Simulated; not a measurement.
# Ca3P2F8, PBEsol: a self-consistent calculation at fixed positions

Program: an electronic-structure code (development build), plane waves with its own PAW datasets. The cell is a known structure type with other elements put in, then strained and with its atoms displaced. It was generated, and needn't be a real material.

## Input

Lengths are in Å, energies in eV and positions fractional. Keys for the starting density, mixing and convergence are left out.

```yaml
crystal:
  lattice:
    - [5.53724, -0.002493, -0.024579]
    - [-2.770779, 4.824936, -0.025242]
    - [-2.798494, 1.557738, 6.672729]
  atoms:
    - { symbol: Ca, position: [0.002441, 0.01529, 0.992324] }
    - { symbol: Ca, position: [0.204998, 0.795261, 0.608486] }
    - { symbol: Ca, position: [0.808566, 0.200895, 0.391478] }
    - { symbol: P, position: [0.405541, 0.60205, 0.210489] }
    - { symbol: P, position: [0.607816, 0.41209, 0.781896] }
    - { symbol: F, position: [0.331061, 0.681879, 0.959245] }
    - { symbol: F, position: [0.667484, 0.319063, 0.016944] }
    - { symbol: F, position: [0.27119, 0.26163, 0.295793] }
    - { symbol: F, position: [0.74996, 0.724848, 0.302406] }
    - { symbol: F, position: [0.268797, 0.728111, 0.300392] }
    - { symbol: F, position: [0.247535, 0.274674, 0.699502] }
    - { symbol: F, position: [0.722065, 0.751557, 0.703553] }
    - { symbol: F, position: [0.734194, 0.281407, 0.707612] }
kpoints:
  mp_grid: { grid: [4, 4, 3], shift: [0.5, 0.0, 0.0] }
magnetization:
  spin_polarized: false
scf:
  occupations: { method: gaussian, width: 0.1926 }
  lower_state_search: "off"
hamiltonian:
  pseudopotentials: { kind: paw }
  xc: pbesol
basis:
  ecutwfc: 420
```

## Result

- Free energy: -13256.9735 eV per cell, -1019.7672 eV per atom (its zero depends on the PAW datasets)
- Energy extrapolated to zero smearing: -13256.8891 eV per cell
- Valence electrons: 96
- k-points at the start of the run: 24
- Spin: not polarised

Electrons near each atom are the smooth valence density's integral over a sphere (radii in Å: Ca 1.40, P 1.39, F 0.96). The spheres may overlap, only waves up to 11 Å⁻¹ are summed, and the values aren't ionic charges.

| Atom | Electrons |
|---|---|
| Ca 1 | 8.45 |
| Ca 2 | 8.55 |
| Ca 3 | 8.53 |
| P 4 | 8.18 |
| P 5 | 9.05 |
| F 6 | 6.79 |
| F 7 | 6.83 |
| F 8 | 6.82 |
| F 9 | 6.82 |
| F 10 | 6.79 |
| F 11 | 6.79 |
| F 12 | 6.83 |
| F 13 | 6.86 |

Long-wave Fourier components of the smooth valence density, as its integral over the cell times exp(-iG·r), in electrons:

| h k l | d, Å | Re | Im |
|---|---|---|---|
| 0 0 1 | 6.672 | -1.80 | 1.51 |
| 0 1 0 | 4.706 | -2.99 | -0.25 |
| 1 -1 -1 | 4.671 | -3.11 | 0.33 |
| 1 0 0 | 4.652 | -2.06 | -0.28 |
| 1 0 -1 | 4.354 | 1.92 | 0.65 |
| 1 -1 0 | 4.331 | 2.52 | 1.78 |
| 0 1 1 | 4.319 | 2.78 | -1.26 |
| 0 1 -1 | 3.500 | -4.47 | -0.81 |
| 1 -1 -2 | 3.466 | -4.24 | 0.23 |
| 1 0 1 | 3.438 | -6.34 | -0.05 |
| 0 0 2 | 3.336 | -12.3 | 2.43 |
| 1 0 -2 | 3.098 | 9.28 | -0.51 |
| 1 -1 1 | 3.076 | 8.99 | -0.63 |
| 0 1 2 | 3.057 | 9.40 | -0.76 |

This state isn't known to be the ground state.
